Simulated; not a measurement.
# Cd4Na2, r2SCAN: a self-consistent calculation at fixed positions

Program: an electronic-structure code (development build), plane waves with its own PAW datasets. The cell is a known structure type with other elements put in, then strained and with its atoms displaced. It was generated, and needn't be a real material.

## Input

Lengths are in Å, energies in eV and positions fractional. Keys for the starting density, mixing and convergence are left out.

```yaml
crystal:
  lattice:
    - [-0.004419, 4.647122, -0.009875]
    - [3.600397, -2.335421, 3.908759]
    - [3.614912, 2.328484, -3.926246]
  atoms:
    - { symbol: Cd, position: [0.34, 0.280508, 0.096997] }
    - { symbol: Cd, position: [0.333725, 0.882018, 0.732249] }
    - { symbol: Cd, position: [0.66555, 0.101568, 0.267959] }
    - { symbol: Cd, position: [0.666877, 0.726294, 0.892207] }
    - { symbol: Na, position: [0.953009, 0.708861, 0.312635] }
    - { symbol: Na, position: [0.034968, 0.309247, 0.711687] }
kpoints:
  mp_grid: { grid: [5, 4, 4], shift: [0.5, 0.5, 0.0] }
magnetization:
  spin_polarized: false
scf:
  occupations: { method: gaussian, width: 0.0104 }
  lower_state_search: "off"
hamiltonian:
  pseudopotentials: { kind: paw }
  xc: r2scan
basis:
  ecutwfc: 500
```

## Result

- Free energy: -36049.8159 eV per cell, -6008.3026 eV per atom (its zero depends on the PAW datasets)
- Energy extrapolated to zero smearing: -36049.8158 eV per cell
- Valence electrons: 98
- k-points at the start of the run: 40
- Spin: not polarised

Electrons near each atom are the smooth valence density's integral over a sphere (radii in Å: Cd 1.40, Na 1.40). The spheres may overlap, only waves up to 11 Å⁻¹ are summed, and the values aren't ionic charges.

| Atom | Electrons |
|---|---|
| Cd 1 | 18.91 |
| Cd 2 | 18.92 |
| Cd 3 | 18.89 |
| Cd 4 | 18.96 |
| Na 5 | 8.32 |
| Na 6 | 8.32 |

Long-wave Fourier components of the smooth valence density, as its integral over the cell times exp(-iG·r), in electrons:

| h k l | d, Å | Re | Im |
|---|---|---|---|
| 0 0 1 | 5.317 | 19.0 | 1.33 |
| 0 1 0 | 5.292 | 15.9 | 1.79 |
| 1 -1 1 | 4.003 | 17.0 | -0.40 |
| 1 0 0 | 3.988 | -17.9 | 0.85 |
| 0 1 -1 | 3.913 | 19.4 | -0.13 |
| 1 -1 0 | 3.910 | -1.06 | 1.36 |
| 1 0 1 | 3.904 | -1.26 | -0.28 |
| 0 1 1 | 3.608 | -29.3 | -3.28 |
| 1 -1 2 | 2.772 | 27.1 | -1.72 |
| 1 -2 1 | 2.767 | 21.5 | 2.24 |
| 1 0 -1 | 2.764 | -24.7 | -0.99 |
| 1 1 0 | 2.755 | -21.9 | 1.18 |
| 1 0 2 | 2.681 | -28.2 | 0.25 |
| 1 -1 -1 | 2.681 | 30.0 | 1.55 |

This state isn't known to be the ground state.
